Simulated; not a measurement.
# FeSb, r2SCAN: a self-consistent calculation at fixed positions

Program: an electronic-structure code (development build), plane waves with its own PAW datasets. The cell is a known structure type with other elements put in, at an estimated volume. It was generated, and needn't be a real material.

## Input

Lengths are in Å, energies in eV and positions fractional. Keys for the starting density, mixing and convergence are left out.

```yaml
crystal:
  lattice:
    - [0.0, 2.75478158, 2.75478158]
    - [2.75478158, 0.0, 2.75478158]
    - [2.75478158, 2.75478158, 0.0]
  atoms:
    - { symbol: Fe, position: [0.0, 0.0, 0.0], spin: 5.0 }
    - { symbol: Sb, position: [0.5, 0.5, 0.5] }
kpoints:
  mp_grid: { grid: [6, 6, 6], shift: [0.0, 0.0, 0.0] }
magnetization:
  spin_polarized: true
scf:
  occupations: { method: fermi_dirac, width: 0.044 }
hamiltonian:
  pseudopotentials: { kind: paw }
  xc: r2scan
basis:
  ecutwfc: 500
```

## Result

- Free energy: -10984.1264 eV per cell, -5492.0632 eV per atom (its zero depends on the PAW datasets)
- Energy extrapolated to zero smearing: -10984.1244 eV per cell
- Valence electrons: 31
- k-points at the start of the run: 112 (the crystal's symmetry wasn't imposed)
- Spin: collinear
- Total spin moment of the cell: about 2.9 μB

Electrons near each atom are the smooth valence density's integral over a sphere (radii in Å: Fe 1.40, Sb 1.40). The spheres may overlap, only waves up to 11 Å⁻¹ are summed, and the values aren't ionic charges. The spin moments are the program's own, from other spheres that don't overlap.

| Atom | Electrons | Spin moment, μB |
|---|---|---|
| Fe 1 | 15.30 | 2.98 |
| Sb 2 | 13.20 | -0.10 |

Long-wave Fourier components of the smooth valence density, as its integral over the cell times exp(-iG·r), in electrons:

| h k l | d, Å | Re | Im |
|---|---|---|---|
| 0 0 1 | 3.181 | 2.44 | 0.00 |
| 0 1 0 | 3.181 | 2.44 | 0.00 |
| 1 0 0 | 3.181 | 2.44 | 0.00 |
| 1 1 1 | 3.181 | 2.44 | 0.00 |
| 0 1 1 | 2.755 | 19.0 | 0.00 |
| 1 0 1 | 2.755 | 19.0 | 0.00 |
| 1 1 0 | 2.755 | 19.1 | 0.00 |
| 0 1 -1 | 1.948 | 13.9 | 0.00 |
| 1 0 -1 | 1.948 | 13.9 | 0.00 |
| 1 1 2 | 1.948 | 13.9 | 0.00 |
| 1 2 1 | 1.948 | 13.9 | 0.00 |
| 1 -1 0 | 1.948 | 13.8 | 0.00 |
| 2 1 1 | 1.948 | 13.9 | 0.00 |
| 0 1 2 | 1.661 | 2.28 | 0.00 |

This state isn't known to be the ground state.
